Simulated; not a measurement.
# F6KVCs2, PBE: a self-consistent calculation at fixed positions

Program: an electronic-structure code (development build), plane waves with its own PAW datasets. The cell is strained, with displaced atoms. It was generated, and needn't be a real material.

## Input

Lengths are in Å, energies in eV and positions fractional. Keys for the starting density, mixing and convergence are left out.

```yaml
crystal:
  lattice:
    - [0.016955, 4.459795, 4.556884]
    - [4.459471, 0.055969, 4.517869]
    - [4.451707, 4.413017, 0.063733]
  atoms:
    - { symbol: F, position: [0.784226, 0.214673, 0.21641] }
    - { symbol: F, position: [0.215104, 0.784267, 0.213681] }
    - { symbol: F, position: [0.20719, 0.781139, 0.787638] }
    - { symbol: F, position: [0.786544, 0.220143, 0.779012] }
    - { symbol: F, position: [0.221217, 0.213499, 0.778031] }
    - { symbol: F, position: [0.780192, 0.791034, 0.215979] }
    - { symbol: K, position: [0.499975, 0.496378, 0.498042] }
    - { symbol: V, position: [0.006864, 0.00209, 0.993092] }
    - { symbol: Cs, position: [0.252912, 0.246082, 0.256572] }
    - { symbol: Cs, position: [0.746801, 0.75024, 0.746429] }
kpoints:
  mp_grid: { grid: [4, 4, 4], shift: [0.5, 0.5, 0.0] }
magnetization:
  spin_polarized: false
scf:
  occupations: { method: fermi_dirac }
  lower_state_search: "off"
hamiltonian:
  pseudopotentials: { kind: paw }
  xc: pbe
basis:
  ecutwfc: 420
```

## Result

- Free energy: -20653.2101 eV per cell, -2065.3210 eV per atom (its zero depends on the PAW datasets)
- Energy extrapolated to zero smearing: -20653.0224 eV per cell
- Valence electrons: 82
- k-points at the start of the run: 32
- Spin: not polarised

Electrons near each atom are the smooth valence density's integral over a sphere (radii in Å: F 0.96, K 1.40, V 1.40, Cs 1.40). The spheres may overlap, only waves up to 11 Å⁻¹ are summed, and the values aren't ionic charges.

| Atom | Electrons |
|---|---|
| F 1 | 6.73 |
| F 2 | 6.74 |
| F 3 | 6.73 |
| F 4 | 6.73 |
| F 5 | 6.73 |
| F 6 | 6.72 |
| K 7 | 7.93 |
| V 8 | 13.22 |
| Cs 9 | 6.71 |
| Cs 10 | 6.71 |

Long-wave Fourier components of the smooth valence density, as its integral over the cell times exp(-iG·r), in electrons:

| h k l | d, Å | Re | Im |
|---|---|---|---|
| 1 1 1 | 5.194 | 12.6 | -0.29 |
| 1 0 0 | 5.168 | 11.9 | -0.37 |
| 0 1 0 | 5.108 | 12.3 | -0.34 |
| 0 0 1 | 5.097 | 11.3 | 0.43 |
| 1 1 0 | 4.505 | 20.1 | -0.06 |
| 0 1 1 | 4.447 | 20.2 | 0.68 |
| 1 0 1 | 4.407 | 20.2 | 0.33 |
| 2 1 1 | 3.187 | 11.3 | 0.42 |
| 1 2 1 | 3.173 | 11.3 | -0.21 |
| 1 0 -1 | 3.156 | 11.1 | -1.21 |
| 1 1 2 | 3.134 | 10.9 | 0.25 |
| 1 -1 0 | 3.127 | 11.0 | -0.56 |
| 0 1 -1 | 3.115 | 10.8 | 0.72 |
| 2 2 1 | 2.730 | 0.64 | -0.63 |

This state isn't known to be the ground state.
